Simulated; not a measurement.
# Se4Ge4, r2SCAN: a self-consistent calculation at fixed positions

Program: an electronic-structure code (development build), plane waves with its own PAW datasets. The cell is a known structure type with other elements put in, at an estimated volume, with no exact symmetry. It was generated, and needn't be a real material.

## Input

Lengths are in Å, energies in eV and positions fractional. Keys for the starting density, mixing and convergence are left out.

```yaml
crystal:
  lattice:
    - [11.0294083, -0.06470437, -0.34009691]
    - [-0.02250902, 3.7848453, 0.03275337]
    - [-0.13949838, 0.03861891, 4.35524233]
  atoms:
    - { symbol: Se, position: [0.848945, 0.219614, 0.486128] }
    - { symbol: Se, position: [0.647029, 0.750231, 0.981618] }
    - { symbol: Se, position: [0.353937, 0.256009, 0.011639] }
    - { symbol: Se, position: [0.155683, 0.743537, 0.492406] }
    - { symbol: Ge, position: [0.126961, 0.244735, 0.12986] }
    - { symbol: Ge, position: [0.388264, 0.746961, 0.6364] }
    - { symbol: Ge, position: [0.625252, 0.245206, 0.383452] }
    - { symbol: Ge, position: [0.880818, 0.759053, 0.871522] }
kpoints:
  mp_grid: { grid: [2, 5, 4], shift: [0.0, 0.5, 0.0] }
magnetization:
  spin_polarized: false
scf:
  occupations: { method: gaussian, width: 0.1677 }
  lower_state_search: "off"
hamiltonian:
  pseudopotentials: { kind: paw }
  xc: r2scan
basis:
  ecutwfc: 500
```

## Result

- Free energy: -39125.3253 eV per cell, -4890.6657 eV per atom (its zero depends on the PAW datasets)
- Energy extrapolated to zero smearing: -39125.3253 eV per cell
- Valence electrons: 120
- k-points at the start of the run: 22
- Spin: not polarised

Electrons near each atom are the smooth valence density's integral over a sphere (radii in Å: Se 1.40, Ge 1.40). The spheres may overlap, only waves up to 11 Å⁻¹ are summed, and the values aren't ionic charges.

| Atom | Electrons |
|---|---|
| Se 1 | 15.12 |
| Se 2 | 15.07 |
| Se 3 | 15.10 |
| Se 4 | 15.13 |
| Ge 5 | 12.73 |
| Ge 6 | 12.68 |
| Ge 7 | 12.70 |
| Ge 8 | 12.66 |

Long-wave Fourier components of the smooth valence density, as the integral over the cell of the density times exp(-iG·r), in electrons:

| h k l | d, Å | Re | Im |
|---|---|---|---|
| 1 0 0 | 11.012 | -1.60 | 0.17 |
| 2 0 0 | 5.506 | -14.6 | 0.11 |
| 0 0 1 | 4.348 | -0.26 | -0.29 |
| 1 0 -1 | 4.134 | -5.48 | 1.11 |
| 1 0 1 | 3.961 | -9.44 | -3.32 |
| 0 1 0 | 3.784 | 2.47 | 0.20 |
| 3 0 0 | 3.671 | -2.40 | 0.21 |
| 1 -1 0 | 3.591 | 1.91 | 3.52 |
| 1 1 0 | 3.567 | 1.90 | 2.77 |
| 2 0 -1 | 3.522 | 28.3 | -1.54 |
| 2 0 1 | 3.313 | -25.1 | 3.26 |
| 2 -1 0 | 3.135 | -3.62 | -0.05 |
| 2 1 0 | 3.103 | 2.73 | 3.54 |
| 3 0 -1 | 2.896 | 23.5 | -1.79 |

This state isn't known to be the ground state.
